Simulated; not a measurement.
# F8V4, r2SCAN: a self-consistent calculation at fixed positions

Program: an electronic-structure code (development build), plane waves with its own PAW datasets. The cell matches entry 1536149 of the Crystallography Open Database, at 1.038 times its volume per atom.

## Input

Lengths are in Å, energies in eV and positions fractional. Keys for the starting density, mixing and convergence are left out.

```yaml
crystal:
  lattice:
    - [4.86237506, 4.86237506, 0.0]
    - [0.0, 4.86237506, 3.27499132]
    - [4.86237506, 0.0, 3.27499132]
  atoms:
    - { symbol: F, position: [0.305, 0.0, 0.0] }
    - { symbol: F, position: [0.805, 0.5, 0.5] }
    - { symbol: F, position: [0.25, 0.555, 0.945] }
    - { symbol: F, position: [0.75, 0.055, 0.445] }
    - { symbol: F, position: [0.195, 0.5, 0.5] }
    - { symbol: F, position: [0.695, 0.0, 0.0] }
    - { symbol: F, position: [0.25, 0.945, 0.555] }
    - { symbol: F, position: [0.75, 0.445, 0.055] }
    - { symbol: V, position: [0.0, 0.0, 0.0] }
    - { symbol: V, position: [0.5, 0.5, 0.5] }
    - { symbol: V, position: [0.25, 0.25, 0.25] }
    - { symbol: V, position: [0.75, 0.75, 0.75] }
kpoints:
  mp_grid: { grid: [4, 4, 4], shift: [0.0, 0.0, 0.0] }
magnetization:
  spin_polarized: true
scf:
  occupations: { method: cold, width: 0.2103 }
hamiltonian:
  pseudopotentials: { kind: paw }
  xc: r2scan
basis:
  ecutwfc: 500
```

## Result

- Free energy: -18159.5232 eV per cell, -1513.2936 eV per atom (its zero depends on the PAW datasets)
- Energy extrapolated to zero smearing: -18159.5232 eV per cell
- Valence electrons: 108
- k-points at the start of the run: 36 (the crystal's symmetry wasn't imposed)
- Spin: collinear
- Total spin moment of the cell: about 0.0 μB

Electrons near each atom are the smooth valence density's integral over a sphere (radii in Å: F 0.96, V 1.40). The spheres may overlap, only waves up to 11 Å⁻¹ are summed, and the values aren't ionic charges. The spin moments are the program's own, from other spheres that don't overlap.

| Atom | Electrons | Spin moment, μB |
|---|---|---|
| F 1 | 6.77 | -0.01 |
| F 2 | 6.77 | 0.01 |
| F 3 | 6.77 | -0.01 |
| F 4 | 6.77 | 0.01 |
| F 5 | 6.77 | 0.01 |
| F 6 | 6.77 | -0.01 |
| F 7 | 6.77 | -0.01 |
| F 8 | 6.77 | 0.01 |
| V 9 | 12.11 | -2.29 |
| V 10 | 12.11 | 2.29 |
| V 11 | 12.11 | -2.29 |
| V 12 | 12.11 | 2.29 |

Long-wave Fourier components of the smooth valence density, as its integral over the cell times exp(-iG·r), in electrons:

| h k l | d, Å | Re | Im |
|---|---|---|---|
| 0 1 -1 | 3.438 | 41.6 | 0.00 |
| 2 1 1 | 3.438 | 41.6 | 0.00 |
| 1 0 -1 | 2.716 | 17.2 | 0.00 |
| 1 1 2 | 2.716 | 17.2 | 0.00 |
| 1 2 1 | 2.716 | 17.2 | 0.00 |
| 1 -1 0 | 2.716 | 17.2 | 0.00 |
| 2 2 0 | 2.431 | -0.90 | 0.00 |
| 2 0 2 | 2.431 | -0.90 | 0.00 |
| 0 0 2 | 2.371 | 33.3 | 0.00 |
| 0 2 0 | 2.371 | 33.3 | 0.00 |
| 2 0 0 | 2.371 | -33.3 | 0.00 |
| 2 2 2 | 2.371 | -33.3 | 0.00 |
| 1 2 -1 | 2.175 | -20.9 | 0.00 |
| 1 -1 2 | 2.175 | -20.9 | 0.00 |

This state isn't known to be the ground state.
